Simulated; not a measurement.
# Ca2Mn2Bi4, PBE: a self-consistent calculation at fixed positions

Program: an electronic-structure code (development build), plane waves with its own PAW datasets. The cell is strained, with displaced atoms. It was generated, and needn't be a real material.

## Input

Lengths are in Å, energies in eV and positions fractional. Keys for the starting density, mixing and convergence are left out.

```yaml
crystal:
  lattice:
    - [4.541929, 0.004895, 0.005521]
    - [0.004895, 4.540213, 0.008015]
    - [0.013593, 0.019735, 11.187448]
  atoms:
    - { symbol: Ca, position: [0.952801, 0.471894, 0.69707] }
    - { symbol: Ca, position: [0.545882, 0.902133, 0.257865] }
    - { symbol: Mn, position: [0.990517, 0.036566, 0.014692] }
    - { symbol: Mn, position: [0.48877, 0.4624, 0.990242] }
    - { symbol: Bi, position: [0.932317, 0.980616, 0.490108] }
    - { symbol: Bi, position: [0.463264, 0.573433, 0.517465] }
    - { symbol: Bi, position: [0.939245, 0.41683, 0.144278] }
    - { symbol: Bi, position: [0.600863, 0.987411, 0.83764] }
kpoints:
  mp_grid: { grid: [4, 4, 2], shift: [0.5, 0.5, 0.5] }
magnetization:
  spin_polarized: false
scf:
  occupations: { method: fermi_dirac }
  lower_state_search: "off"
hamiltonian:
  pseudopotentials: { kind: paw }
  xc: pbe
basis:
  ecutwfc: 420
```

## Result

- Free energy: -61014.7136 eV per cell, -7626.8392 eV per atom (its zero depends on the PAW datasets)
- Energy extrapolated to zero smearing: -61014.5102 eV per cell
- Valence electrons: 110
- k-points at the start of the run: 16
- Spin: not polarised

Electrons near each atom are the smooth valence density's integral over a sphere (radii in Å: Ca 1.40, Mn 1.40, Bi 1.40). The spheres may overlap, only waves up to 11 Å⁻¹ are summed, and the values aren't ionic charges.

| Atom | Electrons |
|---|---|
| Ca 1 | 8.48 |
| Ca 2 | 8.40 |
| Mn 3 | 14.44 |
| Mn 4 | 14.10 |
| Bi 5 | 12.95 |
| Bi 6 | 12.99 |
| Bi 7 | 13.14 |
| Bi 8 | 12.92 |

Long-wave Fourier components of the smooth valence density, as its integral over the cell times exp(-iG·r), in electrons:

| h k l | d, Å | Re | Im |
|---|---|---|---|
| 0 0 1 | 11.187 | 13.4 | 0.65 |
| 0 0 2 | 5.594 | 27.6 | -7.11 |
| 1 0 0 | 4.542 | 0.68 | 16.9 |
| 0 1 0 | 4.540 | 1.27 | -1.29 |
| 0 1 1 | 4.212 | 0.72 | -13.9 |
| 1 0 1 | 4.212 | -1.17 | -2.68 |
| 1 0 -1 | 4.205 | 1.82 | 8.41 |
| 0 1 -1 | 4.202 | 0.95 | -14.6 |
| 0 0 3 | 3.729 | -7.86 | -0.03 |
| 0 1 2 | 3.531 | -7.10 | 17.7 |
| 1 0 2 | 3.530 | 0.78 | -24.7 |
| 1 0 -2 | 3.522 | 3.31 | 14.8 |
| 0 1 -2 | 3.519 | 4.05 | -21.9 |
| 1 1 0 | 3.215 | 13.3 | -2.90 |

This state isn't known to be the ground state.
